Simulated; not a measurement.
# Rh6B2Gd2, PBE: a self-consistent calculation at fixed positions

Program: an electronic-structure code (development build), plane waves with its own PAW datasets. The cell is strained, with displaced atoms. It was generated, and needn't be a real material.

## Input

Lengths are in Å, energies in eV and positions fractional. Keys for the starting density, mixing and convergence are left out.

```yaml
crystal:
  lattice:
    - [8.323602, 0.001081, 0.031812]
    - [0.000541, 4.207426, 0.023618]
    - [0.015906, 0.023618, 4.191432]
  atoms:
    - { symbol: Rh, position: [0.035074, 0.493846, 0.524969] }
    - { symbol: Rh, position: [0.494364, 0.469115, 0.525797] }
    - { symbol: Rh, position: [0.231822, 0.005542, 0.497702] }
    - { symbol: Rh, position: [0.747518, 0.988108, 0.538402] }
    - { symbol: Rh, position: [0.250469, 0.473334, 0.014741] }
    - { symbol: Rh, position: [0.737055, 0.56485, 0.042864] }
    - { symbol: B, position: [0.264946, 0.459532, 0.514721] }
    - { symbol: B, position: [0.757822, 0.481913, 0.485543] }
    - { symbol: Gd, position: [0.015344, 0.019184, 0.980472] }
    - { symbol: Gd, position: [0.492551, 0.964677, 0.02593] }
kpoints:
  mp_grid: { grid: [2, 4, 4], shift: [0.0, 0.0, 0.5] }
magnetization:
  spin_polarized: false
scf:
  occupations: { method: fermi_dirac }
  lower_state_search: "off"
hamiltonian:
  pseudopotentials: { kind: paw }
  xc: pbe
basis:
  ecutwfc: 420
```

## Result

- Free energy: -57384.2658 eV per cell, -5738.4266 eV per atom (its zero depends on the PAW datasets)
- Energy extrapolated to zero smearing: -57383.3355 eV per cell
- Valence electrons: 144
- k-points at the start of the run: 16
- Spin: not polarised

Electrons near each atom are the smooth valence density's integral over a sphere (radii in Å: Rh 1.40, B 1.15, Gd 1.40). The spheres may overlap, only waves up to 11 Å⁻¹ are summed, and the values aren't ionic charges.

| Atom | Electrons |
|---|---|
| Rh 1 | 16.61 |
| Rh 2 | 16.56 |
| Rh 3 | 16.65 |
| Rh 4 | 16.42 |
| Rh 5 | 16.58 |
| Rh 6 | 16.53 |
| B 7 | 3.91 |
| B 8 | 3.31 |
| Gd 9 | 16.06 |
| Gd 10 | 16.03 |

Long-wave Fourier components of the smooth valence density, as its integral over the cell times exp(-iG·r), in electrons:

| h k l | d, Å | Re | Im |
|---|---|---|---|
| 1 0 0 | 8.323 | -0.33 | -6.36 |
| 0 1 0 | 4.207 | -2.85 | 1.07 |
| 0 0 1 | 4.191 | -4.07 | 1.89 |
| 2 0 0 | 4.162 | -5.03 | -11.0 |
| 1 1 0 | 3.755 | -6.37 | -0.36 |
| 1 0 1 | 3.755 | -1.95 | 4.88 |
| 1 -1 0 | 3.755 | 11.5 | 5.07 |
| 1 0 -1 | 3.732 | -1.78 | -2.35 |
| 0 1 1 | 2.986 | 4.66 | 8.20 |
| 2 0 1 | 2.964 | 3.59 | 7.66 |
| 2 1 0 | 2.959 | 2.23 | -2.49 |
| 2 -1 0 | 2.958 | 1.76 | 4.78 |
| 0 1 -1 | 2.953 | 1.17 | 3.59 |
| 2 0 -1 | 2.942 | 2.40 | -0.79 |

This state isn't known to be the ground state.
